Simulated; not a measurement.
# Co2Sb2, r2SCAN +U: a self-consistent calculation at fixed positions

Program: an electronic-structure code (development build), plane waves with its own PAW datasets. The cell is a known structure type with other elements put in, at an estimated volume. It was generated, and needn't be a real material.

## Input

Lengths are in Å, energies in eV and positions fractional. Keys for the starting density, mixing and convergence are left out.

```yaml
crystal:
  lattice:
    - [5.48868576, 2.74434288, 2.74434288]
    - [2.74434288, 5.48868576, 2.74434288]
    - [2.74434288, 2.74434288, 5.48868576]
  atoms:
    - { symbol: Co, position: [0.0, 0.0, 0.0], spin: 4.0 }
    - { symbol: Co, position: [0.5, 0.5, 0.5], spin: 4.0 }
    - { symbol: Sb, position: [0.25, 0.25, 0.25] }
    - { symbol: Sb, position: [0.75, 0.75, 0.75] }
kpoints:
  mp_grid: { grid: [5, 5, 5], shift: [0.5, 0.5, 0.5] }
magnetization:
  spin_polarized: true
scf:
  occupations: { method: gaussian, width: 0.0416 }
hamiltonian:
  pseudopotentials: { kind: paw }
  xc: r2scan
  hubbard:
    projectors: all-electron-ortho-atomic
    sites: [{ species: Co, l: d, u_eff: 4.21 }]
basis:
  ecutwfc: 500
```

## Result

- Free energy: -23257.1177 eV per cell, -5814.2794 eV per atom (its zero depends on the PAW datasets)
- Energy extrapolated to zero smearing: -23257.1172 eV per cell
- Valence electrons: 64
- k-points at the start of the run: 63 (the crystal's symmetry wasn't imposed)
- Spin: collinear
- Total spin moment of the cell: about 4.1 μB

Electrons near each atom are the smooth valence density's integral over a sphere (radii in Å: Co 1.39, Sb 1.40). The spheres may overlap, only waves up to 11 Å⁻¹ are summed, and the values aren't ionic charges. The spin moments are the program's own, from other spheres that don't overlap.

| Atom | Electrons | Spin moment, μB |
|---|---|---|
| Co 1 | 16.35 | 2.04 |
| Co 2 | 16.35 | 2.04 |
| Sb 3 | 13.11 | -0.03 |
| Sb 4 | 13.11 | -0.03 |

Long-wave Fourier components of the smooth valence density, as the integral over the cell of the density times exp(-iG·r), in electrons:

| h k l | d, Å | Re | Im |
|---|---|---|---|
| 1 0 1 | 3.169 | 7.29 | 0.00 |
| 0 1 1 | 3.169 | 7.28 | 0.00 |
| 1 1 0 | 3.169 | 7.29 | 0.00 |
| 2 2 2 | 3.169 | 7.31 | 0.00 |
| 1 1 2 | 2.744 | 40.3 | 0.00 |
| 2 1 1 | 2.744 | 40.3 | 0.00 |
| 1 2 1 | 2.744 | 40.3 | 0.00 |
| 0 1 -1 | 1.940 | 30.1 | 0.00 |
| 1 -1 0 | 1.940 | 30.0 | 0.00 |
| 1 0 -1 | 1.940 | 30.0 | 0.00 |
| 2 3 3 | 1.940 | 29.9 | 0.00 |
| 3 2 3 | 1.940 | 30.0 | 0.00 |
| 3 3 2 | 1.940 | 30.0 | 0.00 |
| 1 -1 1 | 1.674 | 0.05 | 0.00 |

This state isn't known to be the ground state.
